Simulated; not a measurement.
# Sb4Pb2CdS9, PBE: a self-consistent calculation at fixed positions

Program: an electronic-structure code (development build), plane waves with its own PAW datasets. The cell is a known structure type with other elements put in, then strained and with its atoms displaced. It was generated, and needn't be a real material.

## Input

Lengths are in Å, energies in eV and positions fractional. Keys for the starting density, mixing and convergence are left out.

```yaml
crystal:
  lattice:
    - [-0.038936, 3.958008, -0.012008]
    - [6.783342, -2.042858, 0.039508]
    - [2.594438, 0.019477, -14.92581]
  atoms:
    - { symbol: Sb, position: [0.76947, 0.497687, 0.866824] }
    - { symbol: Sb, position: [0.230218, 0.512185, 0.121525] }
    - { symbol: Sb, position: [0.349055, 0.710976, 0.568502] }
    - { symbol: Sb, position: [0.658325, 0.293869, 0.433855] }
    - { symbol: Pb, position: [0.052405, 0.098013, 0.687467] }
    - { symbol: Pb, position: [0.915526, 0.904063, 0.32179] }
    - { symbol: Cd, position: [0.993903, 0.008785, 0.000571] }
    - { symbol: S, position: [0.635063, 0.290132, 0.030535] }
    - { symbol: S, position: [0.376115, 0.729169, 0.966382] }
    - { symbol: S, position: [0.121536, 0.233727, 0.841722] }
    - { symbol: S, position: [0.876215, 0.77076, 0.153605] }
    - { symbol: S, position: [0.971601, 0.022484, 0.506936] }
    - { symbol: S, position: [0.723854, 0.420654, 0.610894] }
    - { symbol: S, position: [0.275258, 0.56763, 0.388992] }
    - { symbol: S, position: [0.400316, 0.822357, 0.727371] }
    - { symbol: S, position: [0.588411, 0.186999, 0.27086] }
kpoints:
  mp_grid: { grid: [5, 3, 2], shift: [0.5, 0.0, 0.5] }
magnetization:
  spin_polarized: false
scf:
  occupations: { method: fermi_dirac }
  lower_state_search: "off"
hamiltonian:
  pseudopotentials: { kind: paw }
  xc: pbe
basis:
  ecutwfc: 420
```

## Result

- Free energy: -66128.6801 eV per cell, -4133.0425 eV per atom (its zero depends on the PAW datasets)
- Energy extrapolated to zero smearing: -66128.6761 eV per cell
- Valence electrons: 162
- k-points at the start of the run: 15
- Spin: not polarised

Electrons near each atom are the smooth valence density's integral over a sphere (radii in Å: Sb 1.40, Pb 1.40, Cd 1.40, S 1.32). The spheres may overlap, only waves up to 11 Å⁻¹ are summed, and the values aren't ionic charges.

| Atom | Electrons |
|---|---|
| Sb 1 | 12.77 |
| Sb 2 | 12.81 |
| Sb 3 | 12.82 |
| Sb 4 | 12.87 |
| Pb 5 | 11.98 |
| Pb 6 | 11.91 |
| Cd 7 | 18.60 |
| S 8 | 5.22 |
| S 9 | 5.23 |
| S 10 | 5.28 |
| S 11 | 5.25 |
| S 12 | 5.29 |
| S 13 | 5.21 |
| S 14 | 5.23 |
| S 15 | 5.27 |
| S 16 | 5.23 |

Long-wave Fourier components of the smooth valence density, as its integral over the cell times exp(-iG·r), in electrons:

| h k l | d, Å | Re | Im |
|---|---|---|---|
| 0 0 1 | 14.938 | 3.76 | 1.62 |
| 0 0 2 | 7.469 | 21.7 | -0.02 |
| 0 1 0 | 6.669 | 4.32 | -1.31 |
| 0 1 1 | 6.506 | 1.33 | 0.54 |
| 0 1 -1 | 5.744 | -4.25 | 0.31 |
| 0 1 2 | 5.445 | 11.6 | -0.92 |
| 0 0 3 | 4.979 | 15.2 | -3.22 |
| 0 1 -2 | 4.608 | -11.9 | -0.55 |
| 0 1 3 | 4.352 | 25.2 | 1.03 |
| 1 -1 0 | 3.815 | 12.7 | 4.19 |
| 1 0 0 | 3.773 | 19.2 | 3.11 |
| 0 0 4 | 3.735 | -6.65 | -3.43 |
| 1 -1 -1 | 3.734 | 14.9 | 0.05 |
| 0 1 -3 | 3.705 | 53.2 | -1.27 |

This state isn't known to be the ground state.
